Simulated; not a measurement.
# Ti2, a composed functional: a self-consistent calculation at fixed positions

Program: an electronic-structure code (development build), plane waves with its own PAW datasets. The cell is strained, with displaced atoms. It was generated, and needn't be a real material.

## Input

Lengths are in Å, energies in eV and positions fractional. Keys for the starting density, mixing and convergence are left out.

```yaml
crystal:
  lattice:
    - [1.427137, 2.543431, -0.008685]
    - [-1.463026, 2.564151, -0.054121]
    - [0.072173, -0.0576, 4.531819]
  atoms:
    - { symbol: Ti, position: [0.378863, 0.251138, 0.249315] }
    - { symbol: Ti, position: [0.721698, 0.627695, 0.725455] }
kpoints:
  mp_grid: { grid: [7, 7, 4], shift: [0.0, 0.0, 0.0] }
magnetization:
  spin_polarized: false
scf:
  occupations: { method: fermi_dirac }
  lower_state_search: "off"
hamiltonian:
  pseudopotentials: { kind: paw }
  xc: { exchange: r2scan, correlation: pbesol }
basis:
  ecutwfc: 500
```

## Result

- Free energy: -5015.6211 eV per cell, -2507.8106 eV per atom (its zero depends on the PAW datasets)
- Energy extrapolated to zero smearing: -5015.5937 eV per cell
- Valence electrons: 24
- k-points at the start of the run: 99
- Spin: not polarised

Electrons near each atom are the smooth valence density's integral over a sphere (radii in Å: Ti 1.40). The spheres may overlap, only waves up to 11 Å⁻¹ are summed, and the values aren't ionic charges.

| Atom | Electrons |
|---|---|
| Ti 1 | 10.99 |
| Ti 2 | 10.99 |

Long-wave Fourier components of the smooth valence density, as its integral over the cell times exp(-iG·r), in electrons:

| h k l | d, Å | Re | Im |
|---|---|---|---|
| 0 0 1 | 4.529 | -1.43 | -0.11 |
| 1 1 0 | 2.553 | -7.98 | -0.52 |
| 0 1 0 | 2.529 | -4.42 | -1.77 |
| 1 0 0 | 2.500 | -5.57 | 1.82 |
| 0 0 2 | 2.264 | -10.8 | -1.73 |
| 1 1 -1 | 2.248 | -7.86 | 0.11 |
| 0 1 -1 | 2.246 | 9.93 | 3.09 |
| 1 0 1 | 2.203 | -8.73 | 2.11 |
| 1 1 1 | 2.201 | 8.64 | 1.25 |
| 1 0 -1 | 2.175 | 8.88 | -3.70 |
| 0 1 1 | 2.172 | -8.42 | -4.17 |
| 0 1 -2 | 1.721 | 1.92 | 0.43 |
| 1 1 -2 | 1.715 | 5.82 | -0.55 |
| 1 0 2 | 1.691 | 4.56 | -0.72 |

This state isn't known to be the ground state.
